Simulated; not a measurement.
# YRu2Ge2, a composed functional: a self-consistent calculation at fixed positions

Program: an electronic-structure code (development build), plane waves with its own PAW datasets. The cell is strained, with displaced atoms. It was generated, and needn't be a real material.

## Input

Lengths are in Å, energies in eV and positions fractional. Keys for the starting density, mixing and convergence are left out.

```yaml
crystal:
  lattice:
    - [0.001131, 3.935432, -0.020804]
    - [4.229316, 0.001131, -0.09244]
    - [2.222836, 1.9925, -4.890704]
  atoms:
    - { symbol: "Y", position: [0.964514, 0.946186, 0.992209] }
    - { symbol: Ru, position: [0.712738, 0.278149, 0.497516] }
    - { symbol: Ru, position: [0.249136, 0.791806, 0.426763] }
    - { symbol: Ge, position: [0.439339, 0.393677, 0.189505] }
    - { symbol: Ge, position: [0.649491, 0.612584, 0.724883] }
kpoints:
  mp_grid: { grid: [5, 5, 4], shift: [0.0, 0.5, 0.0] }
magnetization:
  spin_polarized: false
scf:
  occupations: { method: fermi_dirac, width: 0.0416 }
  lower_state_search: "off"
hamiltonian:
  pseudopotentials: { kind: paw }
  xc:
    exchange: { pbe: { weight: 1.0, kappa: 0.465, mu: 0.1464 } }
    correlation: pbe
basis:
  ecutwfc: 420
```

## Result

- Free energy: -23953.0256 eV per cell, -4790.6051 eV per atom (its zero depends on the PAW datasets)
- Energy extrapolated to zero smearing: -23953.0151 eV per cell
- Valence electrons: 71
- k-points at the start of the run: 51
- Spin: not polarised

Electrons near each atom are the smooth valence density's integral over a sphere (radii in Å: Y 1.40, Ru 1.40, Ge 1.40). The spheres may overlap, only waves up to 11 Å⁻¹ are summed, and the values aren't ionic charges.

| Atom | Electrons |
|---|---|
| Y 1 | 9.05 |
| Ru 2 | 15.52 |
| Ru 3 | 15.53 |
| Ge 4 | 13.84 |
| Ge 5 | 13.84 |

Long-wave Fourier components of the smooth valence density, as its integral over the cell times exp(-iG·r), in electrons:

| h k l | d, Å | Re | Im |
|---|---|---|---|
| 0 0 1 | 4.830 | -14.3 | -4.94 |
| 0 1 1 | 3.936 | -4.72 | -1.20 |
| 0 1 0 | 3.811 | -9.56 | 2.36 |
| 1 0 1 | 3.658 | -11.0 | 1.03 |
| 1 0 0 | 3.631 | -12.6 | 5.77 |
| 1 1 1 | 2.880 | 4.44 | -0.26 |
| 1 -1 0 | 2.880 | 5.75 | -11.7 |
| 0 1 2 | 2.618 | 7.13 | 5.63 |
| 1 1 2 | 2.516 | 17.5 | 8.19 |
| 0 1 -1 | 2.509 | 9.26 | 0.37 |
| 1 0 2 | 2.505 | 18.8 | 7.01 |
| 1 -1 -1 | 2.498 | 21.3 | -0.30 |
| 1 0 -1 | 2.480 | 16.8 | -4.58 |
| 1 -1 1 | 2.449 | 18.2 | 8.17 |

This state isn't known to be the ground state.
